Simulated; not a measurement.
# Hg4Cl8, PBE: a self-consistent calculation at fixed positions

Program: an electronic-structure code (development build), plane waves with its own PAW datasets. The cell is a slab in vacuum. It was generated, and needn't be a real material.

## Input

Lengths are in Å, energies in eV and positions fractional. Keys for the starting density, mixing and convergence are left out.

```yaml
crystal:
  lattice:
    - [5.948793, 0.0, 0.0]
    - [-0.075917, 4.334887, 0.0]
    - [0.0, 0.0, 29.56597023]
  atoms:
    - { symbol: Hg, position: [0.251881, 0.082783, 0.31777212] }
    - { symbol: Hg, position: [0.734982, 0.963948, 0.62642006] }
    - { symbol: Hg, position: [0.774825, 0.580343, 0.41258435] }
    - { symbol: Hg, position: [0.240906, 0.451914, 0.51978958] }
    - { symbol: Cl, position: [0.205004, 0.385677, 0.36892571] }
    - { symbol: Cl, position: [0.768135, 0.616261, 0.56884583] }
    - { symbol: Cl, position: [0.738636, 0.897925, 0.36326813] }
    - { symbol: Cl, position: [0.226071, 0.138358, 0.57998674] }
    - { symbol: Cl, position: [0.248459, 0.830193, 0.46355175] }
    - { symbol: Cl, position: [0.774425, 0.231212, 0.46876738] }
    - { symbol: Cl, position: [0.704237, 0.369202, 0.68222788] }
    - { symbol: Cl, position: [0.23436, 0.745749, 0.67809361] }
kpoints:
  mp_grid: { grid: [3, 4, 1], shift: [0.0, 0.0, 0.0] }
magnetization:
  spin_polarized: false
scf:
  occupations: { method: fermi_dirac }
hamiltonian:
  pseudopotentials: { kind: paw }
  xc: pbe
basis:
  ecutwfc: 420
```

## Result

- Free energy: -63891.2789 eV per cell, -5324.2732 eV per atom (its zero depends on the PAW datasets)
- Energy extrapolated to zero smearing: -63891.1293 eV per cell
- Valence electrons: 136
- k-points at the start of the run: 7
- Spin: not polarised

Electrons near each atom are the smooth valence density's integral over a sphere (radii in Å: Hg 1.40, Cl 1.28). The spheres may overlap, only waves up to 11 Å⁻¹ are summed, and the values aren't ionic charges.

| Atom | Electrons |
|---|---|
| Hg 1 | 18.79 |
| Hg 2 | 18.50 |
| Hg 3 | 18.97 |
| Hg 4 | 18.61 |
| Cl 5 | 6.54 |
| Cl 6 | 6.24 |
| Cl 7 | 6.58 |
| Cl 8 | 6.24 |
| Cl 9 | 6.21 |
| Cl 10 | 6.27 |
| Cl 11 | 6.08 |
| Cl 12 | 5.94 |

Long-wave Fourier components of the smooth valence density, as the integral over the cell of the density times exp(-iG·r), in electrons:

| h k l | d, Å | Re | Im |
|---|---|---|---|
| 0 0 1 | 29.566 | -99.9 | -6.17 |
| 0 0 2 | 14.783 | 24.8 | 5.47 |
| 0 0 3 | 9.855 | 26.3 | 0.61 |
| 0 0 4 | 7.391 | -25.1 | -4.30 |
| 1 0 0 | 5.948 | 4.49 | -0.43 |
| 0 0 5 | 5.913 | -2.62 | 1.39 |
| 1 0 1 | 5.831 | -21.0 | -5.84 |
| 1 0 -1 | 5.831 | 11.6 | 1.33 |
| 1 0 2 | 5.518 | 14.6 | 7.07 |
| 1 0 -2 | 5.518 | -5.26 | -2.22 |
| 1 0 3 | 5.092 | 12.4 | 8.64 |
| 1 0 -3 | 5.092 | -18.5 | 14.3 |
| 0 0 6 | 4.928 | 16.4 | 3.25 |
| 1 0 4 | 4.634 | -35.0 | -34.9 |

This state isn't known to be the ground state.
